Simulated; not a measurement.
# Rb2Cl6Pb, PBE: a self-consistent calculation at fixed positions

Program: an electronic-structure code (development build), plane waves with its own PAW datasets. The cell is a crystal's, with a point defect. It was generated, and needn't be a real material.

## Input

Lengths are in Å, energies in eV and positions fractional. Keys for the starting density, mixing and convergence are left out.

```yaml
crystal:
  lattice:
    - [-0.018404, 5.25922, 5.167643]
    - [5.107072, 0.024652, 5.124586]
    - [5.154606, 5.263698, -0.022881]
  atoms:
    - { symbol: Rb, position: [0.238807, 0.217051, 0.263913] }
    - { symbol: Rb, position: [0.773258, 0.730131, 0.734025] }
    - { symbol: Cl, position: [0.748994, 0.256561, 0.245318] }
    - { symbol: Cl, position: [0.248905, 0.768343, 0.230384] }
    - { symbol: Pb, position: [0.25041, 0.750017, 0.751147] }
    - { symbol: Cl, position: [0.744268, 0.268105, 0.762482] }
    - { symbol: Cl, position: [0.222684, 0.248172, 0.768298] }
    - { symbol: Cl, position: [0.756637, 0.763909, 0.22559] }
    - { symbol: Cl, position: [0.994909, 0.975763, 0.009701] }
kpoints:
  mp_grid: { grid: [3, 3, 3], shift: [0.5, 0.0, 0.5] }
magnetization:
  spin_polarized: false
scf:
  occupations: { method: fermi_dirac }
  lower_state_search: "off"
hamiltonian:
  pseudopotentials: { kind: paw }
  xc: pbe
basis:
  ecutwfc: 420
```

## Result

- Free energy: -24923.2036 eV per cell, -2769.2448 eV per atom (its zero depends on the PAW datasets)
- Energy extrapolated to zero smearing: -24923.1069 eV per cell
- Valence electrons: 74
- k-points at the start of the run: 14
- Spin: not polarised

Electrons near each atom are the smooth valence density's integral over a sphere (radii in Å: Rb 1.40, Cl 1.28, Pb 1.40). The spheres may overlap, only waves up to 11 Å⁻¹ are summed, and the values aren't ionic charges.

| Atom | Electrons |
|---|---|
| Rb 1 | 7.44 |
| Rb 2 | 7.44 |
| Cl 3 | 6.14 |
| Cl 4 | 6.12 |
| Pb 5 | 11.84 |
| Cl 6 | 6.12 |
| Cl 7 | 6.09 |
| Cl 8 | 6.11 |
| Cl 9 | 6.16 |

Long-wave Fourier components of the smooth valence density, as the integral over the cell of the density times exp(-iG·r), in electrons:

| h k l | d, Å | Re | Im |
|---|---|---|---|
| 0 0 1 | 6.012 | 7.43 | 5.05 |
| 1 0 0 | 6.005 | 8.23 | -5.08 |
| 1 1 1 | 5.976 | 6.23 | 5.73 |
| 0 1 0 | 5.939 | 6.52 | 6.08 |
| 1 0 1 | 5.249 | 8.69 | 0.82 |
| 1 1 0 | 5.157 | 9.13 | -2.26 |
| 0 1 1 | 5.140 | -1.49 | -2.81 |
| 2 1 1 | 3.686 | 10.1 | 1.00 |
| 1 1 2 | 3.683 | 1.08 | 2.84 |
| 0 1 -1 | 3.671 | 10.1 | 4.01 |
| 1 0 -1 | 3.664 | 1.29 | -0.44 |
| 1 -1 0 | 3.662 | 0.83 | -3.22 |
| 1 2 1 | 3.617 | 0.36 | 2.84 |
| 1 0 2 | 3.159 | 4.47 | 3.88 |

This state isn't known to be the ground state.
